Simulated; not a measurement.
# EuSbMn4Si2, r2SCAN +U: a self-consistent calculation at fixed positions

Program: an electronic-structure code (development build), plane waves with its own PAW datasets. The cell is a known structure type with other elements put in, at an estimated volume. It was generated, and needn't be a real material.

## Input

Lengths are in Å, energies in eV and positions fractional. Keys for the starting density, mixing and convergence are left out.

```yaml
crystal:
  lattice:
    - [4.24399855, 0.0, 0.0]
    - [0.0, 4.24399855, 0.0]
    - [0.0, 0.0, 8.36757763]
  atoms:
    - { symbol: Eu, position: [0.0, 0.0, 0.5], spin: 7.0 }
    - { symbol: Sb, position: [0.0, 0.0, 0.0] }
    - { symbol: Mn, position: [0.0, 0.5, 0.167], spin: -4.5 }
    - { symbol: Mn, position: [0.5, 0.0, 0.167], spin: 4.5 }
    - { symbol: Mn, position: [0.0, 0.5, 0.833], spin: -4.5 }
    - { symbol: Mn, position: [0.5, 0.0, 0.833], spin: 4.5 }
    - { symbol: Si, position: [0.5, 0.5, 0.3578] }
    - { symbol: Si, position: [0.5, 0.5, 0.6422] }
kpoints:
  mp_grid: { grid: [4, 4, 2], shift: [0.0, 0.0, 0.5] }
magnetization:
  spin_polarized: true
  magnetic_field: 16.98
scf:
  occupations: { method: fermi_dirac }
hamiltonian:
  pseudopotentials: { kind: paw }
  xc: r2scan
  hubbard:
    projectors: all-electron-ortho-atomic
    sites: [{ species: Mn, l: d, u_eff: 5.15 }]
basis:
  ecutwfc: 500
```

## Result

- Free energy: -32167.9615 eV per cell, -4020.9952 eV per atom (its zero depends on the PAW datasets)
- Energy extrapolated to zero smearing: -32167.8873 eV per cell
- Valence electrons: 100
- k-points at the start of the run: 9
- Spin: collinear
- Total spin moment of the cell: about 6.9 μB

Electrons near each atom are the smooth valence density's integral over a sphere (radii in Å: Eu 1.40, Sb 1.40, Mn 1.40, Si 1.40). The spheres may overlap, only waves up to 11 Å⁻¹ are summed, and the values aren't ionic charges. The spin moments are the program's own, from other spheres that don't overlap.

| Atom | Electrons | Spin moment, μB |
|---|---|---|
| Eu 1 | 14.82 | 6.79 |
| Sb 2 | 13.90 | 0.00 |
| Mn 3 | 14.27 | -4.26 |
| Mn 4 | 14.27 | 4.27 |
| Mn 5 | 14.27 | -4.26 |
| Mn 6 | 14.27 | 4.27 |
| Si 7 | 3.49 | -0.03 |
| Si 8 | 3.49 | -0.03 |

Long-wave Fourier components of the smooth valence density, as its integral over the cell times exp(-iG·r), in electrons:

| h k l | d, Å | Re | Im |
|---|---|---|---|
| 0 0 1 | 8.368 | 22.1 | 0.00 |
| 0 1 0 | 4.244 | 19.2 | 0.00 |
| 1 0 0 | 4.244 | 19.2 | 0.00 |
| 0 0 2 | 4.184 | -1.94 | 0.00 |
| 0 1 1 | 3.785 | 1.31 | 0.00 |
| 0 1 -1 | 3.785 | 1.31 | 0.00 |
| 1 0 1 | 3.785 | 1.32 | 0.00 |
| 1 0 -1 | 3.785 | 1.32 | 0.00 |
| 1 1 0 | 3.001 | -20.5 | 0.00 |
| 1 -1 0 | 3.001 | -20.5 | 0.00 |
| 0 1 2 | 2.979 | 19.1 | 0.00 |
| 0 1 -2 | 2.979 | 19.1 | 0.00 |
| 1 0 2 | 2.979 | 19.1 | 0.00 |
| 1 0 -2 | 2.979 | 19.1 | 0.00 |

This state isn't known to be the ground state.
